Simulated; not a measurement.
# Li2Be2B2O6, r2SCAN: a self-consistent calculation at fixed positions

Program: an electronic-structure code (development build), plane waves with its own PAW datasets. The cell is strained, with displaced atoms. It was generated, and needn't be a real material.

## Input

Lengths are in Å, energies in eV and positions fractional. Keys for the starting density, mixing and convergence are left out.

```yaml
crystal:
  lattice:
    - [4.723395, 0.052974, -0.004944]
    - [2.365132, 4.167786, 0.019592]
    - [1.870003, 1.557087, 5.519906]
  atoms:
    - { symbol: Li, position: [0.752176, 0.11774, 0.158031] }
    - { symbol: Li, position: [0.259484, 0.873775, 0.836531] }
    - { symbol: Be, position: [0.351472, 0.740682, 0.339822] }
    - { symbol: Be, position: [0.627363, 0.299753, 0.656593] }
    - { symbol: B, position: [0.077445, 0.405223, 0.272276] }
    - { symbol: B, position: [0.93707, 0.594876, 0.734115] }
    - { symbol: O, position: [0.124164, 0.703128, 0.205043] }
    - { symbol: O, position: [0.866001, 0.306562, 0.804822] }
    - { symbol: O, position: [0.325547, 0.095232, 0.26298] }
    - { symbol: O, position: [0.659635, 0.890181, 0.739854] }
    - { symbol: O, position: [0.247866, 0.588858, 0.656044] }
    - { symbol: O, position: [0.74807, 0.427802, 0.327514] }
kpoints:
  mp_grid: { grid: [5, 5, 3], shift: [0.0, 0.0, 0.0] }
magnetization:
  spin_polarized: false
scf:
  occupations: { method: methfessel_paxton, width: 0.0245 }
hamiltonian:
  pseudopotentials: { kind: paw }
  xc: r2scan
basis:
  ecutwfc: 500
```

## Result

- Free energy: -4337.5031 eV per cell, -361.4586 eV per atom (its zero depends on the PAW datasets)
- Energy extrapolated to zero smearing: -4337.5031 eV per cell
- Valence electrons: 52
- k-points at the start of the run: 38
- Spin: not polarised

Electrons near each atom are the smooth valence density's integral over a sphere (radii in Å: Li 1.40, Be 1.31, B 1.15, O 0.95). The spheres may overlap, only waves up to 11 Å⁻¹ are summed, and the values aren't ionic charges.

| Atom | Electrons |
|---|---|
| Li 1 | 3.63 |
| Li 2 | 3.66 |
| Be 3 | 4.25 |
| Be 4 | 3.57 |
| B 5 | 4.87 |
| B 6 | 5.00 |
| O 7 | 5.93 |
| O 8 | 5.90 |
| O 9 | 6.00 |
| O 10 | 5.94 |
| O 11 | 6.00 |
| O 12 | 5.92 |

Long-wave Fourier components of the smooth valence density, as its integral over the cell times exp(-iG·r), in electrons:

| h k l | d, Å | Re | Im |
|---|---|---|---|
| 0 0 1 | 5.514 | -2.36 | -0.38 |
| 1 0 0 | 4.036 | 3.70 | -0.17 |
| 0 1 0 | 3.984 | -3.83 | 1.11 |
| 1 1 1 | 3.938 | -0.80 | -0.64 |
| 1 1 0 | 3.780 | 1.52 | -1.08 |
| 0 1 1 | 3.752 | 0.94 | -0.91 |
| 1 0 1 | 3.518 | -3.02 | 0.25 |
| 1 0 -1 | 3.046 | 7.14 | 1.49 |
| 0 1 -1 | 2.877 | 7.89 | -0.39 |
| 1 1 2 | 2.831 | 18.0 | 0.74 |
| 0 0 2 | 2.757 | -23.4 | 0.18 |
| 1 1 -1 | 2.661 | 1.71 | -0.18 |
| 0 1 2 | 2.627 | 5.73 | -0.63 |
| 1 0 2 | 2.455 | -7.41 | -0.26 |

This state isn't known to be the ground state.
